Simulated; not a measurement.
# CuAsC4N4, r2SCAN: a self-consistent calculation at fixed positions

Program: an electronic-structure code (development build), plane waves with its own PAW datasets. The cell is a known structure type with other elements put in, then strained and with its atoms displaced. It was generated, and needn't be a real material.

## Input

Lengths are in Å, energies in eV and positions fractional. Keys for the starting density, mixing and convergence are left out.

```yaml
crystal:
  lattice:
    - [5.779219, -0.00595, 0.020855]
    - [-0.00595, 5.746622, -0.003323]
    - [0.020855, -0.003323, 5.72041]
  atoms:
    - { symbol: Cu, position: [0.528113, 0.49156, 0.501836] }
    - { symbol: As, position: [0.00755, 0.006263, 0.997069] }
    - { symbol: C, position: [0.828867, 0.163047, 0.163441] }
    - { symbol: C, position: [0.164173, 0.172079, 0.817478] }
    - { symbol: C, position: [0.178172, 0.823156, 0.167934] }
    - { symbol: C, position: [0.831107, 0.836745, 0.822794] }
    - { symbol: "N", position: [0.723797, 0.308929, 0.286541] }
    - { symbol: "N", position: [0.289383, 0.301913, 0.699867] }
    - { symbol: "N", position: [0.288471, 0.713169, 0.309259] }
    - { symbol: "N", position: [0.711367, 0.717021, 0.718336] }
kpoints:
  mp_grid: { grid: [3, 3, 3], shift: [0.0, 0.0, 0.0] }
magnetization:
  spin_polarized: false
scf:
  occupations: { method: fermi_dirac, width: 0.0271 }
  lower_state_search: "off"
hamiltonian:
  pseudopotentials: { kind: paw }
  xc: r2scan
basis:
  ecutwfc: 500
```

## Result

- Free energy: -14028.7068 eV per cell, -1402.8707 eV per atom (its zero depends on the PAW datasets)
- Energy extrapolated to zero smearing: -14028.6932 eV per cell
- Valence electrons: 70
- k-points at the start of the run: 14
- Spin: not polarised

Electrons near each atom are the smooth valence density's integral over a sphere (radii in Å: Cu 1.40, As 1.40, C 1.06, N 1.02). The spheres may overlap, only waves up to 11 Å⁻¹ are summed, and the values aren't ionic charges.

| Atom | Electrons |
|---|---|
| Cu 1 | 18.53 |
| As 2 | 16.31 |
| C 3 | 4.71 |
| C 4 | 4.76 |
| C 5 | 4.70 |
| C 6 | 4.98 |
| N 7 | 5.10 |
| N 8 | 5.10 |
| N 9 | 5.13 |
| N 10 | 5.31 |

Long-wave Fourier components of the smooth valence density, as its integral over the cell times exp(-iG·r), in electrons:

| h k l | d, Å | Re | Im |
|---|---|---|---|
| 1 0 0 | 5.779 | -1.73 | 2.49 |
| 0 1 0 | 5.747 | -2.88 | -1.24 |
| 0 0 1 | 5.720 | -3.12 | 0.79 |
| 1 0 1 | 4.080 | 31.1 | -2.28 |
| 1 -1 0 | 4.079 | 30.9 | -3.02 |
| 1 1 0 | 4.071 | 31.5 | -3.32 |
| 0 1 -1 | 4.056 | 31.6 | -0.22 |
| 0 1 1 | 4.052 | 31.6 | 0.67 |
| 1 0 -1 | 4.051 | 31.0 | -2.32 |
| 1 -1 1 | 3.330 | -4.03 | 23.6 |
| 1 1 1 | 3.323 | -4.43 | -18.0 |
| 1 -1 -1 | 3.312 | -2.68 | -16.8 |
| 1 1 -1 | 3.310 | -2.59 | 20.0 |
| 2 0 0 | 2.889 | 6.83 | -5.36 |

This state isn't known to be the ground state.
